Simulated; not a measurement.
# Pr2Cr2O8, PBE: a self-consistent calculation at fixed positions

Program: an electronic-structure code (development build), plane waves with its own PAW datasets. The cell is disordered. It was generated, and needn't be a real material.

## Input

Lengths are in Å, energies in eV and positions fractional. Keys for the starting density, mixing and convergence are left out.

```yaml
crystal:
  lattice:
    - [6.347739, -0.994491, 0.056153]
    - [-0.666274, 5.26088, 0.886317]
    - [-0.306641, 0.45567, 5.546837]
  atoms:
    - { symbol: Pr, position: [0.581185, 0.198772, 0.409852] }
    - { symbol: Pr, position: [0.122327, 0.7563, 0.19365] }
    - { symbol: Cr, position: [0.919724, 0.246618, 0.988168] }
    - { symbol: Cr, position: [0.909671, 0.854153, 0.652654] }
    - { symbol: O, position: [0.650734, 0.924496, 0.876029] }
    - { symbol: O, position: [0.222917, 0.24012, 0.677364] }
    - { symbol: O, position: [0.371247, 0.795174, 0.798985] }
    - { symbol: O, position: [0.665559, 0.58011, 0.974715] }
    - { symbol: O, position: [0.320726, 0.33868, 0.965772] }
    - { symbol: O, position: [0.525447, 0.688319, 0.188814] }
    - { symbol: O, position: [0.566873, 0.565475, 0.663618] }
    - { symbol: O, position: [0.523978, 0.185664, 0.894831] }
kpoints:
  mp_grid: { grid: [3, 4, 4], shift: [0.5, 0.5, 0.0] }
magnetization:
  spin_polarized: false
scf:
  occupations: { method: fermi_dirac }
  lower_state_search: "off"
hamiltonian:
  pseudopotentials: { kind: paw }
  xc: pbe
basis:
  ecutwfc: 420
```

## Result

- Free energy: -25135.4080 eV per cell, -2094.6173 eV per atom (its zero depends on the PAW datasets)
- Energy extrapolated to zero smearing: -25134.8247 eV per cell
- Valence electrons: 102
- k-points at the start of the run: 24
- Spin: not polarised

Electrons near each atom are the smooth valence density's integral over a sphere (radii in Å: Pr 1.40, Cr 1.40, O 0.95). The spheres may overlap, only waves up to 11 Å⁻¹ are summed, and the values aren't ionic charges.

| Atom | Electrons |
|---|---|
| Pr 1 | 10.24 |
| Pr 2 | 10.29 |
| Cr 3 | 12.79 |
| Cr 4 | 12.84 |
| O 5 | 5.41 |
| O 6 | 5.31 |
| O 7 | 5.32 |
| O 8 | 5.37 |
| O 9 | 5.31 |
| O 10 | 5.38 |
| O 11 | 5.32 |
| O 12 | 5.36 |

Long-wave Fourier components of the smooth valence density, as its integral over the cell times exp(-iG·r), in electrons:

| h k l | d, Å | Re | Im |
|---|---|---|---|
| 1 0 0 | 6.182 | -7.63 | 9.26 |
| 0 0 1 | 5.395 | 17.6 | 15.6 |
| 0 1 0 | 5.016 | 4.91 | 0.51 |
| 1 -1 0 | 4.531 | 8.17 | 0.29 |
| 0 1 1 | 4.225 | -4.57 | 0.19 |
| 1 0 1 | 4.087 | -3.63 | -0.82 |
| 1 0 -1 | 4.043 | 4.57 | 1.59 |
| 1 -1 -1 | 3.904 | -1.94 | -3.03 |
| 1 1 0 | 3.469 | 6.48 | 5.19 |
| 0 1 -1 | 3.294 | -5.85 | -12.5 |
| 1 1 1 | 3.182 | -0.53 | -21.7 |
| 1 -1 1 | 3.155 | -9.80 | 26.7 |
| 2 0 0 | 3.091 | 13.0 | -1.61 |
| 2 -1 0 | 3.015 | -1.83 | 4.26 |

This state isn't known to be the ground state.
